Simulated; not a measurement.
# HoO2H, PBE: a self-consistent calculation at fixed positions

Program: an electronic-structure code (development build), plane waves with its own PAW datasets. The cell is a known structure type with other elements put in, then strained and with its atoms displaced. It was generated, and needn't be a real material.

## Input

Lengths are in Å, energies in eV and positions fractional. Keys for the starting density, mixing and convergence are left out.

```yaml
crystal:
  lattice:
    - [2.859662, -0.001426, 0.000178]
    - [-1.431066, 2.475913, -0.002065]
    - [0.001157, -1.654395, 5.344418]
  atoms:
    - { symbol: Ho, position: [0.518199, 0.012906, 0.500395] }
    - { symbol: O, position: [0.214621, 0.430906, 0.676261] }
    - { symbol: O, position: [0.788469, 0.559731, 0.325928] }
    - { symbol: H, position: [0.02179, 0.991405, 0.002584] }
kpoints:
  mp_grid: { grid: [7, 7, 4], shift: [0.5, 0.0, 0.5] }
magnetization:
  spin_polarized: true
scf:
  occupations: { method: fermi_dirac, width: 0.0673 }
hamiltonian:
  pseudopotentials: { kind: paw }
  xc: pbe
basis:
  ecutwfc: 420
```

## Result

- Free energy: -12464.1425 eV per cell, -3116.0356 eV per atom (its zero depends on the PAW datasets)
- Energy extrapolated to zero smearing: -12464.1217 eV per cell
- Valence electrons: 34
- k-points at the start of the run: 98
- Spin: collinear
- Total spin moment of the cell: about -4.0 μB

Electrons near each atom are the smooth valence density's integral over a sphere (radii in Å: Ho 1.40, O 0.95, H 0.66). The spheres may overlap, only waves up to 11 Å⁻¹ are summed, and the values aren't ionic charges. The spin moments are the program's own, from other spheres that don't overlap.

| Atom | Electrons | Spin moment, μB |
|---|---|---|
| Ho 1 | 21.32 | -4.06 |
| O 2 | 6.03 | -0.23 |
| O 3 | 6.03 | -0.23 |
| H 4 | 0.45 | 0.64 |

Long-wave Fourier components of the smooth valence density, as the integral over the cell of the density times exp(-iG·r), in electrons:

| h k l | d, Å | Re | Im |
|---|---|---|---|
| 0 0 1 | 5.343 | -21.9 | 0.06 |
| 0 0 2 | 2.671 | 8.13 | -0.01 |
| 1 -1 0 | 2.448 | -9.64 | 0.24 |
| 0 1 -1 | 2.447 | -10.4 | 0.95 |
| 1 0 0 | 2.446 | -9.11 | 1.22 |
| 1 -1 1 | 2.367 | 4.35 | -0.16 |
| 1 0 -1 | 2.365 | 4.16 | -1.27 |
| 0 1 0 | 2.364 | 4.59 | -1.07 |
| 0 1 -2 | 2.107 | 15.8 | -0.46 |
| 1 -1 -1 | 2.106 | 15.4 | -0.54 |
| 1 0 1 | 2.105 | 15.1 | -1.28 |
| 1 -1 2 | 1.961 | -4.46 | 0.05 |
| 1 0 -2 | 1.960 | -4.66 | 0.96 |
| 0 1 1 | 1.958 | -3.98 | 0.86 |

This state isn't known to be the ground state. An open f shell has many self-consistent states, and a run often ends in a higher one.
